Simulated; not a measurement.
# C8Sc6Ir2, a composed functional: a self-consistent calculation at fixed positions

Program: an electronic-structure code (development build), plane waves with its own PAW datasets. The cell is disordered. It was generated, and needn't be a real material.

## Input

Lengths are in Å, energies in eV and positions fractional. Keys for the starting density, mixing and convergence are left out.

```yaml
crystal:
  lattice:
    - [6.053479, -1.328992, 0.580698]
    - [-0.291526, 5.97622, -1.113133]
    - [0.589818, 0.093809, 5.778455]
  atoms:
    - { symbol: C, position: [0.138861, 0.911254, 0.440558] }
    - { symbol: C, position: [0.971572, 0.517633, 0.78692] }
    - { symbol: C, position: [0.737658, 0.493172, 0.968356] }
    - { symbol: C, position: [0.19241, 0.996047, 0.083506] }
    - { symbol: C, position: [0.7569, 0.312206, 0.554246] }
    - { symbol: C, position: [0.423266, 0.401668, 0.723711] }
    - { symbol: C, position: [0.905171, 0.269036, 0.953899] }
    - { symbol: C, position: [0.763896, 0.593028, 0.682235] }
    - { symbol: Sc, position: [0.294457, 0.733566, 0.643201] }
    - { symbol: Sc, position: [0.036241, 0.615111, 0.169319] }
    - { symbol: Sc, position: [0.11656, 0.268986, 0.51057] }
    - { symbol: Sc, position: [0.541461, 0.139482, 0.871012] }
    - { symbol: Sc, position: [0.503584, 0.716994, 0.018764] }
    - { symbol: Sc, position: [0.576193, 0.477715, 0.349662] }
    - { symbol: Ir, position: [0.778388, 0.894298, 0.53766] }
    - { symbol: Ir, position: [0.508332, 0.049459, 0.381626] }
kpoints:
  mp_grid: { grid: [3, 3, 3], shift: [0.5, 0.0, 0.0] }
magnetization:
  spin_polarized: false
scf:
  occupations: { method: fermi_dirac }
  lower_state_search: "off"
hamiltonian:
  pseudopotentials: { kind: paw }
  xc: { exchange: { slater: 0.44, rpw86: 0.56 }, correlation: pbe }
basis:
  ecutwfc: 420
```

## Result

- Free energy: -38301.2203 eV per cell, -2393.8263 eV per atom (its zero depends on the PAW datasets)
- Energy extrapolated to zero smearing: -38301.0623 eV per cell
- Valence electrons: 132
- k-points at the start of the run: 14
- Spin: not polarised

Electrons near each atom are the smooth valence density's integral over a sphere (radii in Å: C 1.06, Sc 1.40, Ir 1.40). The spheres may overlap, only waves up to 11 Å⁻¹ are summed, and the values aren't ionic charges.

| Atom | Electrons |
|---|---|
| C 1 | 3.73 |
| C 2 | 4.01 |
| C 3 | 4.02 |
| C 4 | 3.30 |
| C 5 | 3.79 |
| C 6 | 3.56 |
| C 7 | 3.47 |
| C 8 | 3.84 |
| Sc 9 | 10.10 |
| Sc 10 | 9.99 |
| Sc 11 | 10.01 |
| Sc 12 | 10.18 |
| Sc 13 | 9.94 |
| Sc 14 | 10.21 |
| Ir 15 | 16.19 |
| Ir 16 | 16.24 |

Long-wave Fourier components of the smooth valence density, as its integral over the cell times exp(-iG·r), in electrons:

| h k l | d, Å | Re | Im |
|---|---|---|---|
| 1 0 0 | 5.921 | -18.3 | 10.1 |
| 0 1 0 | 5.807 | 3.43 | 6.67 |
| 0 0 1 | 5.660 | -22.9 | 1.13 |
| 1 -1 0 | 4.785 | -13.4 | -2.06 |
| 1 0 1 | 4.435 | -2.77 | -1.46 |
| 0 1 -1 | 4.337 | -16.4 | 4.86 |
| 1 -1 1 | 4.142 | -18.8 | -7.10 |
| 0 1 1 | 3.819 | -12.7 | 0.71 |
| 1 0 -1 | 3.817 | 1.54 | -4.97 |
| 1 1 0 | 3.709 | -9.14 | 1.92 |
| 1 -1 -1 | 3.306 | -1.53 | -6.54 |
| 1 1 1 | 3.121 | 3.09 | -5.66 |
| 1 1 -1 | 3.085 | 5.39 | -12.6 |
| 2 0 0 | 2.960 | 12.5 | -10.7 |

This state isn't known to be the ground state.
